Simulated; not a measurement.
# O12Ba, r2SCAN: a self-consistent calculation at fixed positions

Program: an electronic-structure code (development build), plane waves with its own PAW datasets. The system is an isolated atom, molecule or cluster in a periodic box.

## Input

Lengths are in Å, energies in eV and positions fractional. Keys for the starting density, mixing and convergence are left out.

```yaml
crystal:
  lattice:
    - [16.539072, 0.0, 0.0]
    - [0.0, 15.862103, 0.0]
    - [0.0, 0.0, 15.967837]
  atoms:
    - { symbol: O, position: [0.565236043, 0.65290119, 0.448639771] }
    - { symbol: O, position: [0.597660107, 0.570227496, 0.620811808] }
    - { symbol: O, position: [0.667108462, 0.490044258, 0.45419078] }
    - { symbol: O, position: [0.416355756, 0.651408158, 0.473821174] }
    - { symbol: O, position: [0.450951294, 0.564300019, 0.647868597] }
    - { symbol: O, position: [0.332891538, 0.484069032, 0.520780869] }
    - { symbol: O, position: [0.572999588, 0.423907311, 0.350673726] }
    - { symbol: O, position: [0.387851032, 0.416176854, 0.388389199] }
    - { symbol: O, position: [0.472165891, 0.585790427, 0.344800436] }
    - { symbol: Ba, position: [0.500756711, 0.497795365, 0.494442588] }
    - { symbol: O, position: [0.415701519, 0.34709881, 0.526124524] }
    - { symbol: O, position: [0.597214935, 0.352050276, 0.493209198] }
    - { symbol: O, position: [0.526529073, 0.430823378, 0.655199564] }
kpoints:
  mp_grid: { grid: [1, 1, 1], shift: [0.0, 0.0, 0.0] }
magnetization:
  spin_polarized: false
scf:
  occupations: { method: fermi_dirac }
  lower_state_search: "off"
hamiltonian:
  pseudopotentials: { kind: paw }
  xc: r2scan
basis:
  ecutwfc: 500
```

## Result

- Free energy: -12717.9578 eV per cell, -978.3044 eV per atom (its zero depends on the PAW datasets)
- Energy extrapolated to zero smearing: -12717.3577 eV per cell
- Valence electrons: 82
- k-points at the start of the run: 1
- Spin: not polarised

Electrons near each atom are the smooth valence density's integral over a sphere (radii in Å: O 0.95, Ba 1.40). The spheres may overlap, only waves up to 11 Å⁻¹ are summed, and the values aren't ionic charges.

| Atom | Electrons |
|---|---|
| O 1 | 5.06 |
| O 2 | 5.06 |
| O 3 | 5.05 |
| O 4 | 5.05 |
| O 5 | 5.06 |
| O 6 | 5.06 |
| O 7 | 5.05 |
| O 8 | 5.05 |
| O 9 | 5.05 |
| Ba 10 | 7.38 |
| O 11 | 5.05 |
| O 12 | 5.06 |
| O 13 | 5.05 |

Long-wave Fourier components of the smooth valence density, as its integral over the cell times exp(-iG·r), in electrons:

| h k l | d, Å | Re | Im |
|---|---|---|---|
| 1 0 0 | 16.539 | -67.9 | 0.20 |
| 0 0 1 | 15.968 | -66.8 | -3.18 |
| 0 1 0 | 15.862 | -66.6 | -1.34 |
| 1 0 1 | 11.488 | 54.4 | 2.41 |
| 1 0 -1 | 11.488 | 54.2 | -1.61 |
| 1 1 0 | 11.448 | 54.8 | -0.56 |
| 1 -1 0 | 11.448 | 54.7 | -0.37 |
| 0 1 1 | 11.253 | 53.2 | 3.29 |
| 0 1 -1 | 11.253 | 53.7 | -0.06 |
| 1 1 1 | 9.304 | -43.3 | -1.86 |
| 1 1 -1 | 9.304 | -42.2 | 1.05 |
| 1 -1 1 | 9.304 | -42.8 | 0.21 |
| 1 -1 -1 | 9.304 | -43.5 | 0.18 |
| 2 0 0 | 8.270 | 35.8 | -0.60 |

This state isn't known to be the ground state.
